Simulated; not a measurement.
# Cu2Zn2Se2, r2SCAN: a self-consistent calculation at fixed positions

Program: an electronic-structure code (development build), plane waves with its own PAW datasets. The cell is a known structure type with other elements put in, at an estimated volume. It was generated, and needn't be a real material.

## Input

Lengths are in Å, energies in eV and positions fractional. Keys for the starting density, mixing and convergence are left out.

```yaml
crystal:
  lattice:
    - [3.962013, 0.0, 0.0]
    - [0.0, 3.928232, 0.0]
    - [0.0, 0.0, 6.090207]
  atoms:
    - { symbol: Cu, position: [0.25, 0.75, 0.105] }
    - { symbol: Cu, position: [0.75, 0.25, 0.895] }
    - { symbol: Zn, position: [0.25, 0.25, 0.449] }
    - { symbol: Zn, position: [0.75, 0.75, 0.551] }
    - { symbol: Se, position: [0.25, 0.25, 0.873] }
    - { symbol: Se, position: [0.75, 0.75, 0.127] }
kpoints:
  mp_grid: { grid: [5, 5, 3], shift: [0.0, 0.0, 0.5] }
magnetization:
  spin_polarized: false
scf:
  occupations: { method: fermi_dirac, width: 0.0969 }
  lower_state_search: "off"
hamiltonian:
  pseudopotentials: { kind: paw }
  xc: r2scan
basis:
  ecutwfc: 500
```

## Result

- Free energy: -30864.6503 eV per cell, -5144.1084 eV per atom (its zero depends on the PAW datasets)
- Energy extrapolated to zero smearing: -30864.6031 eV per cell
- Valence electrons: 94
- k-points at the start of the run: 18
- Spin: not polarised

Electrons near each atom are the smooth valence density's integral over a sphere (radii in Å: Cu 1.40, Zn 1.40, Se 1.40). The spheres may overlap, only waves up to 11 Å⁻¹ are summed, and the values aren't ionic charges.

| Atom | Electrons |
|---|---|
| Cu 1 | 19.78 |
| Cu 2 | 19.78 |
| Zn 3 | 11.01 |
| Zn 4 | 11.01 |
| Se 5 | 16.13 |
| Se 6 | 16.13 |

Long-wave Fourier components of the smooth valence density, as its integral over the cell times exp(-iG·r), in electrons:

| h k l | d, Å | Re | Im |
|---|---|---|---|
| 0 0 1 | 6.090 | 27.4 | 0.00 |
| 1 0 1 | 3.321 | -7.58 | 0.00 |
| 1 0 -1 | 3.321 | 7.58 | 0.00 |
| 0 1 1 | 3.301 | 29.6 | 0.00 |
| 0 1 -1 | 3.301 | -29.6 | 0.00 |
| 0 0 2 | 3.045 | 20.3 | 0.00 |
| 1 1 0 | 2.789 | -8.78 | 0.00 |
| 1 -1 0 | 2.789 | 8.78 | 0.00 |
| 1 1 1 | 2.536 | 22.1 | 0.00 |
| 1 1 -1 | 2.536 | 22.1 | 0.00 |
| 1 -1 1 | 2.536 | -22.1 | 0.00 |
| 1 -1 -1 | 2.536 | -22.1 | 0.00 |
| 1 0 2 | 2.414 | 2.22 | 0.00 |
| 1 0 -2 | 2.414 | -2.22 | 0.00 |

This state isn't known to be the ground state.
